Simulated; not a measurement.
# KZn4P3, PBE: a self-consistent calculation at fixed positions

Program: an electronic-structure code (development build), plane waves with its own PAW datasets. The cell is disordered. It was generated, and needn't be a real material.

## Input

Lengths are in Å, energies in eV and positions fractional. Keys for the starting density, mixing and convergence are left out.

```yaml
crystal:
  lattice:
    - [5.180263, -0.318318, 0.63963]
    - [0.486942, 6.917387, -1.38849]
    - [-1.024191, 0.399024, 4.50254]
  atoms:
    - { symbol: K, position: [0.818337, 0.500675, 0.135843] }
    - { symbol: Zn, position: [0.945437, 0.803313, 0.706935] }
    - { symbol: Zn, position: [0.234628, 0.174896, 0.9769] }
    - { symbol: Zn, position: [0.358075, 0.762471, 0.348357] }
    - { symbol: Zn, position: [0.52907, 0.122098, 0.482082] }
    - { symbol: P, position: [0.032342, 0.088248, 0.430958] }
    - { symbol: P, position: [0.314081, 0.442989, 0.549284] }
    - { symbol: P, position: [0.711052, 0.065439, 0.993669] }
kpoints:
  mp_grid: { grid: [4, 3, 4], shift: [0.5, 0.5, 0.5] }
magnetization:
  spin_polarized: false
scf:
  occupations: { method: fermi_dirac }
  lower_state_search: "off"
hamiltonian:
  pseudopotentials: { kind: paw }
  xc: pbe
basis:
  ecutwfc: 420
```

## Result

- Free energy: -17079.0407 eV per cell, -2134.8801 eV per atom (its zero depends on the PAW datasets)
- Energy extrapolated to zero smearing: -17078.9831 eV per cell
- Valence electrons: 72
- k-points at the start of the run: 24
- Spin: not polarised

Electrons near each atom are the smooth valence density's integral over a sphere (radii in Å: K 1.40, Zn 1.40, P 1.39). The spheres may overlap, only waves up to 11 Å⁻¹ are summed, and the values aren't ionic charges.

| Atom | Electrons |
|---|---|
| K 1 | 7.90 |
| Zn 2 | 11.05 |
| Zn 3 | 11.12 |
| Zn 4 | 11.00 |
| Zn 5 | 11.32 |
| P 6 | 4.41 |
| P 7 | 4.21 |
| P 8 | 4.43 |

Long-wave Fourier components of the smooth valence density, as the integral over the cell of the density times exp(-iG·r), in electrons:

| h k l | d, Å | Re | Im |
|---|---|---|---|
| 0 1 0 | 7.017 | 13.1 | -1.33 |
| 1 0 0 | 5.198 | -1.86 | -7.19 |
| 0 0 1 | 4.573 | -6.96 | -3.43 |
| 1 -1 0 | 4.235 | -0.64 | -11.3 |
| 1 1 0 | 4.121 | -6.78 | 3.81 |
| 0 1 -1 | 4.069 | -4.22 | -14.0 |
| 1 0 -1 | 3.634 | 13.6 | -9.92 |
| 0 1 1 | 3.631 | -5.56 | -3.31 |
| 0 2 0 | 3.508 | -10.9 | -11.6 |
| 1 1 -1 | 3.336 | 8.51 | -7.94 |
| 1 0 1 | 3.263 | 7.29 | 11.2 |
| 1 -1 -1 | 3.128 | 5.74 | -17.1 |
| 1 -1 1 | 3.087 | 18.7 | 11.2 |
| 0 2 -1 | 2.967 | 8.71 | 2.48 |

This state isn't known to be the ground state.
